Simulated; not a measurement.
# In3I3Nd3, r2SCAN: a self-consistent calculation at fixed positions

Program: an electronic-structure code (development build), plane waves with its own PAW datasets. The cell is a known structure type with other elements put in, at an estimated volume. It was generated, and needn't be a real material.

## Input

Lengths are in Å, energies in eV and positions fractional. Keys for the starting density, mixing and convergence are left out.

```yaml
crystal:
  lattice:
    - [8.450757, 0.0, 0.0]
    - [-4.225379, 7.318571, 0.0]
    - [0.0, 0.0, 4.390547]
  atoms:
    - { symbol: In, position: [0.245, 0.0, 0.0] }
    - { symbol: In, position: [0.755, 0.755, 0.0] }
    - { symbol: In, position: [0.0, 0.245, 0.0] }
    - { symbol: I, position: [0.0, 0.0, 0.5] }
    - { symbol: I, position: [0.3333, 0.6667, 0.0] }
    - { symbol: I, position: [0.6667, 0.3333, 0.0] }
    - { symbol: Nd, position: [0.585, 0.0, 0.5] }
    - { symbol: Nd, position: [0.415, 0.415, 0.5] }
    - { symbol: Nd, position: [0.0, 0.585, 0.5] }
kpoints:
  mp_grid: { grid: [3, 3, 4], shift: [0.0, 0.0, 0.5] }
magnetization:
  spin_polarized: false
scf:
  occupations: { method: fermi_dirac, width: 0.0118 }
hamiltonian:
  pseudopotentials: { kind: paw }
  xc: r2scan
basis:
  ecutwfc: 500
```

## Result

- Free energy: -61448.9749 eV per cell, -6827.6639 eV per atom (its zero depends on the PAW datasets)
- Energy extrapolated to zero smearing: -61448.9510 eV per cell
- Valence electrons: 132
- k-points at the start of the run: 18 (the crystal's symmetry wasn't imposed)
- Spin: not polarised

Electrons near each atom are the smooth valence density's integral over a sphere (radii in Å: In 1.40, I 1.40, Nd 1.40). The spheres may overlap, only waves up to 11 Å⁻¹ are summed, and the values aren't ionic charges.

| Atom | Electrons |
|---|---|
| In 1 | 11.45 |
| In 2 | 11.45 |
| In 3 | 11.46 |
| I 4 | 15.18 |
| I 5 | 15.15 |
| I 6 | 15.15 |
| Nd 7 | 11.50 |
| Nd 8 | 11.50 |
| Nd 9 | 11.50 |

Long-wave Fourier components of the smooth valence density, as its integral over the cell times exp(-iG·r), in electrons:

| h k l | d, Å | Re | Im |
|---|---|---|---|
| 0 1 0 | 7.319 | 3.80 | 0.00 |
| 1 -1 0 | 7.319 | 3.79 | 0.00 |
| 1 0 0 | 7.319 | 3.81 | 0.00 |
| 0 0 1 | 4.391 | 14.3 | 0.01 |
| 1 -2 0 | 4.225 | 17.7 | -1.44 |
| 1 1 0 | 4.225 | 17.7 | -1.43 |
| 2 -1 0 | 4.225 | 17.7 | 1.43 |
| 0 1 1 | 3.765 | -8.35 | 0.01 |
| 0 1 -1 | 3.765 | -8.33 | -0.01 |
| 1 -1 1 | 3.765 | -8.35 | 0.01 |
| 1 -1 -1 | 3.765 | -8.36 | -0.01 |
| 1 0 1 | 3.765 | -8.34 | -0.03 |
| 1 0 -1 | 3.765 | -8.34 | 0.03 |
| 0 2 0 | 3.659 | 7.02 | -0.01 |

This state isn't known to be the ground state.
